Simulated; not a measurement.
# NaSmS2, r2SCAN: a self-consistent calculation at fixed positions

Program: an electronic-structure code (development build), plane waves with its own PAW datasets. The cell is a known structure type with other elements put in, at an estimated volume. It was generated, and needn't be a real material.

## Input

Lengths are in Å, energies in eV and positions fractional. Keys for the starting density, mixing and convergence are left out.

```yaml
crystal:
  lattice:
    - [3.96121604, 0.0, 0.0]
    - [-1.98060851, 3.43051452, 0.0]
    - [-1.98060851, 1.14350451, 7.04800348]
  atoms:
    - { symbol: Na, position: [0.0, 0.0, 0.0] }
    - { symbol: Sm, position: [0.5, 0.5, 0.5] }
    - { symbol: S, position: [0.2401, 0.7599, 0.7203] }
    - { symbol: S, position: [0.7599, 0.2401, 0.2797] }
kpoints:
  mp_grid: { grid: [5, 5, 3], shift: [0.5, 0.5, 0.0] }
magnetization:
  spin_polarized: false
scf:
  occupations: { method: fermi_dirac, width: 0.0335 }
  lower_state_search: standard
hamiltonian:
  pseudopotentials: { kind: paw }
  xc: r2scan
basis:
  ecutwfc: 500
```

## Result

- Free energy: -11561.1691 eV per cell, -2890.2923 eV per atom (its zero depends on the PAW datasets)
- Energy extrapolated to zero smearing: -11561.1555 eV per cell
- Valence electrons: 37
- k-points at the start of the run: 24
- Spin: not polarised

Electrons near each atom are the smooth valence density's integral over a sphere (radii in Å: Na 1.40, Sm 1.40, S 1.32). The spheres may overlap, only waves up to 11 Å⁻¹ are summed, and the values aren't ionic charges.

| Atom | Electrons |
|---|---|
| Na 1 | 8.19 |
| Sm 2 | 13.67 |
| S 3 | 5.40 |
| S 4 | 5.40 |

Long-wave Fourier components of the smooth valence density, as its integral over the cell times exp(-iG·r), in electrons:

| h k l | d, Å | Re | Im |
|---|---|---|---|
| 0 0 1 | 7.048 | -7.56 | 0.00 |
| 0 0 2 | 3.524 | 10.6 | 0.00 |
| 0 1 0 | 3.386 | -2.20 | 0.00 |
| 1 0 0 | 3.386 | -2.20 | 0.00 |
| 1 -1 -1 | 3.386 | -2.21 | 0.00 |
| 0 1 1 | 3.263 | 10.1 | 0.00 |
| 1 -1 0 | 3.263 | 10.1 | 0.00 |
| 1 0 -1 | 3.263 | 10.1 | 0.00 |
| 0 1 -1 | 2.878 | 19.6 | 0.00 |
| 1 0 1 | 2.878 | 19.6 | 0.00 |
| 1 -1 -2 | 2.878 | 19.6 | 0.00 |
| 0 0 3 | 2.349 | 1.03 | 0.00 |
| 0 1 -2 | 2.267 | -1.66 | 0.00 |
| 1 0 2 | 2.267 | -1.66 | 0.00 |

This state isn't known to be the ground state.
